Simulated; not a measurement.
# PdTi, r2SCAN0: a self-consistent calculation at fixed positions

Program: an electronic-structure code (development build), plane waves with its own PAW datasets. The cell is a known structure type with other elements put in, at an estimated volume. It was generated, and needn't be a real material.

## Input

Lengths are in Å, energies in eV and positions fractional. Keys for the starting density, mixing and convergence are left out.

```yaml
crystal:
  lattice:
    - [2.764071, 0.0, 0.0]
    - [0.0, 2.764071, 0.0]
    - [0.0, 0.0, 2.764071]
  atoms:
    - { symbol: Pd, position: [0.5, 0.5, 0.5], spin: 1.0 }
    - { symbol: Ti, position: [0.0, 0.0, 0.0], spin: -1.0 }
kpoints:
  mp_grid: { grid: [6, 6, 6], shift: [0, 0, 0] }
magnetization:
  spin_polarized: true
scf:
  occupations: { method: fermi_dirac }
hamiltonian:
  pseudopotentials: { kind: paw }
  xc: r2scan0
basis:
  ecutwfc: 500
```

## Result

- Free energy: -9484.9043 eV per cell, -4742.4521 eV per atom (its zero depends on the PAW datasets)
- Energy extrapolated to zero smearing: -9484.8991 eV per cell
- Valence electrons: 30
- k-points at the start of the run: 20
- Spin: collinear
- Total spin moment of the cell: about -0.1 μB

Electrons near each atom are the smooth valence density's integral over a sphere (radii in Å: Pd 1.40, Ti 1.40). The spheres may overlap, only waves up to 11 Å⁻¹ are summed, and the values aren't ionic charges. The spin moments are the program's own, from other spheres that don't overlap.

| Atom | Electrons | Spin moment, μB |
|---|---|---|
| Pd 1 | 18.60 | -0.02 |
| Ti 2 | 12.34 | -0.07 |

Long-wave Fourier components of the smooth valence density, as its integral over the cell times exp(-iG·r), in electrons:

| h k l | d, Å | Re | Im |
|---|---|---|---|
| 0 0 1 | 2.764 | -4.04 | 0.00 |
| 0 1 0 | 2.764 | -4.04 | 0.00 |
| 1 0 0 | 2.764 | -4.04 | 0.00 |
| 0 1 1 | 1.954 | 11.7 | 0.00 |
| 0 1 -1 | 1.954 | 11.7 | 0.00 |
| 1 0 1 | 1.954 | 11.7 | 0.00 |
| 1 0 -1 | 1.954 | 11.7 | 0.00 |
| 1 1 0 | 1.954 | 11.7 | 0.00 |
| 1 -1 0 | 1.954 | 11.7 | 0.00 |
| 1 1 1 | 1.596 | -1.44 | 0.00 |
| 1 1 -1 | 1.596 | -1.44 | 0.00 |
| 1 -1 1 | 1.596 | -1.44 | 0.00 |
| 1 -1 -1 | 1.596 | -1.44 | 0.00 |
| 0 0 2 | 1.382 | 5.86 | 0.00 |

This state isn't known to be the ground state.
